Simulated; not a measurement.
# Cu2Te6Ba2Y2, PBE: a self-consistent calculation at fixed positions

Program: an electronic-structure code (development build), plane waves with its own PAW datasets. The cell is a crystal's, with a point defect. It was generated, and needn't be a real material.

## Input

Lengths are in Å, energies in eV and positions fractional. Keys for the starting density, mixing and convergence are left out.

```yaml
crystal:
  lattice:
    - [4.419098, -0.029727, 0.009406]
    - [2.259216, -7.466318, -0.019253]
    - [-0.024124, -0.036773, -11.32864]
  atoms:
    - { symbol: Cu, position: [0.500589, 0.050584, 0.76292] }
    - { symbol: Te, position: [0.563489, 0.925242, 0.247666] }
    - { symbol: Ba, position: [0.760873, 0.476431, 0.749239] }
    - { symbol: Ba, position: [0.242268, 0.498296, 0.248632] }
    - { symbol: Te, position: [0.372144, 0.286408, 0.959566] }
    - { symbol: Te, position: [0.666328, 0.708816, 0.442823] }
    - { symbol: Te, position: [0.640436, 0.711896, 0.059534] }
    - { symbol: Te, position: [0.387004, 0.246959, 0.539943] }
    - { symbol: "Y", position: [0.9795, 0.992332, 0.983129] }
    - { symbol: "Y", position: [0.035134, 0.97072, 0.504043] }
    - { symbol: Te, position: [0.065167, 0.818138, 0.762872] }
    - { symbol: Cu, position: [0.893753, 0.159764, 0.232833] }
kpoints:
  mp_grid: { grid: [4, 3, 2], shift: [0.0, 0.0, 0.5] }
magnetization:
  spin_polarized: false
scf:
  occupations: { method: fermi_dirac }
  lower_state_search: "off"
hamiltonian:
  pseudopotentials: { kind: paw }
  xc: pbe
basis:
  ecutwfc: 420
```

## Result

- Free energy: -74736.0301 eV per cell, -6228.0025 eV per atom (its zero depends on the PAW datasets)
- Energy extrapolated to zero smearing: -74735.9411 eV per cell
- Valence electrons: 176
- k-points at the start of the run: 12
- Spin: not polarised

Electrons near each atom are the smooth valence density's integral over a sphere (radii in Å: Cu 1.40, Te 1.40, Ba 1.40, Y 1.40). The spheres may overlap, only waves up to 11 Å⁻¹ are summed, and the values aren't ionic charges.

| Atom | Electrons |
|---|---|
| Cu 1 | 18.27 |
| Te 2 | 14.20 |
| Ba 3 | 7.36 |
| Ba 4 | 7.37 |
| Te 5 | 14.16 |
| Te 6 | 14.27 |
| Te 7 | 14.24 |
| Te 8 | 14.16 |
| Y 9 | 8.87 |
| Y 10 | 8.81 |
| Te 11 | 14.28 |
| Cu 12 | 18.31 |

Long-wave Fourier components of the smooth valence density, as its integral over the cell times exp(-iG·r), in electrons:

| h k l | d, Å | Re | Im |
|---|---|---|---|
| 0 0 1 | 11.328 | 4.86 | -1.98 |
| 0 1 0 | 7.451 | 38.2 | -0.95 |
| 0 1 1 | 6.244 | 1.75 | 1.93 |
| 0 1 -1 | 6.207 | -1.60 | -5.52 |
| 0 0 2 | 5.664 | -14.5 | 1.80 |
| 0 1 2 | 4.523 | -24.6 | 2.32 |
| 0 1 -2 | 4.495 | -17.3 | 0.47 |
| 1 1 0 | 4.252 | -18.9 | 8.96 |
| 1 0 0 | 4.221 | -19.8 | 12.7 |
| 1 1 -1 | 3.984 | 23.2 | 9.06 |
| 1 1 1 | 3.978 | -16.3 | -4.90 |
| 1 0 -1 | 3.963 | -19.3 | 7.42 |
| 1 0 1 | 3.948 | 19.7 | -4.91 |
| 0 0 3 | 3.776 | -13.1 | -1.92 |

This state isn't known to be the ground state.
